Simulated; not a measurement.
# Pd7Sn4Mn4Pt, PBE: a self-consistent calculation at fixed positions

Program: an electronic-structure code (development build), plane waves with its own PAW datasets. The cell is a crystal's, with a point defect. It was generated, and needn't be a real material.

## Input

Lengths are in Å, energies in eV and positions fractional. Keys for the starting density, mixing and convergence are left out.

```yaml
crystal:
  lattice:
    - [-3.159025, 3.20318, 6.30382]
    - [3.112072, -3.07066, 6.214083]
    - [3.047367, 3.048738, 0.021392]
  atoms:
    - { symbol: Pd, position: [0.253207, 0.252268, 0.998648] }
    - { symbol: Pd, position: [0.241452, 0.756059, 0.504926] }
    - { symbol: Pd, position: [0.753237, 0.25806, 0.49726] }
    - { symbol: Pd, position: [0.748887, 0.746431, 0.028258] }
    - { symbol: Sn, position: [0.377292, 0.375465, 0.488345] }
    - { symbol: Sn, position: [0.370967, 0.873317, 0.005202] }
    - { symbol: Sn, position: [0.884141, 0.373127, 0.997105] }
    - { symbol: Sn, position: [0.875777, 0.864653, 0.510728] }
    - { symbol: Mn, position: [0.126435, 0.128231, 0.498689] }
    - { symbol: Mn, position: [0.135488, 0.620051, 0.990164] }
    - { symbol: Mn, position: [0.628368, 0.133709, 0.009304] }
    - { symbol: Mn, position: [0.618836, 0.627967, 0.516578] }
    - { symbol: Pd, position: [0.002352, 0.997191, 0.003199] }
    - { symbol: Pt, position: [0.997462, 0.500033, 0.504258] }
    - { symbol: Pd, position: [0.498444, 0.00688, 0.489534] }
    - { symbol: Pd, position: [0.498404, 0.498282, 0.001227] }
kpoints:
  mp_grid: { grid: [3, 3, 4], shift: [0.0, 0.0, 0.0] }
magnetization:
  spin_polarized: false
scf:
  occupations: { method: fermi_dirac }
  lower_state_search: "off"
hamiltonian:
  pseudopotentials: { kind: paw }
  xc: pbe
basis:
  ecutwfc: 420
```

## Result

- Free energy: -101023.4493 eV per cell, -6313.9656 eV per atom (its zero depends on the PAW datasets)
- Energy extrapolated to zero smearing: -101022.9089 eV per cell
- Valence electrons: 260
- k-points at the start of the run: 19
- Spin: not polarised

Electrons near each atom are the smooth valence density's integral over a sphere (radii in Å: Pd 1.40, Sn 1.40, Mn 1.40, Pt 1.40). The spheres may overlap, only waves up to 11 Å⁻¹ are summed, and the values aren't ionic charges.

| Atom | Electrons |
|---|---|
| Pd 1 | 17.56 |
| Pd 2 | 17.57 |
| Pd 3 | 17.52 |
| Pd 4 | 17.52 |
| Sn 5 | 12.55 |
| Sn 6 | 12.51 |
| Sn 7 | 12.58 |
| Sn 8 | 12.53 |
| Mn 9 | 14.49 |
| Mn 10 | 14.54 |
| Mn 11 | 14.45 |
| Mn 12 | 14.48 |
| Pd 13 | 17.51 |
| Pt 14 | 17.23 |
| Pd 15 | 17.51 |
| Pd 16 | 17.56 |

Long-wave Fourier components of the smooth valence density, as its integral over the cell times exp(-iG·r), in electrons:

| h k l | d, Å | Re | Im |
|---|---|---|---|
| 1 0 0 | 7.306 | 0.29 | -1.85 |
| 0 1 0 | 7.168 | -2.10 | -0.87 |
| 1 1 0 | 6.258 | 0.99 | -0.18 |
| 1 -1 0 | 4.435 | 0.59 | -2.22 |
| 0 0 1 | 4.310 | 0.37 | -2.20 |
| 2 1 0 | 3.805 | 1.49 | -2.29 |
| 1 2 0 | 3.746 | -0.36 | 0.00 |
| 1 0 1 | 3.722 | 1.77 | 1.21 |
| 1 0 -1 | 3.703 | -2.18 | -3.58 |
| 0 1 1 | 3.703 | -1.94 | -3.26 |
| 0 1 -1 | 3.685 | -0.39 | 1.99 |
| 2 0 0 | 3.653 | -0.89 | -8.41 |
| 0 2 0 | 3.584 | -3.59 | -6.82 |
| 1 1 1 | 3.566 | 2.18 | 11.9 |

This state isn't known to be the ground state.
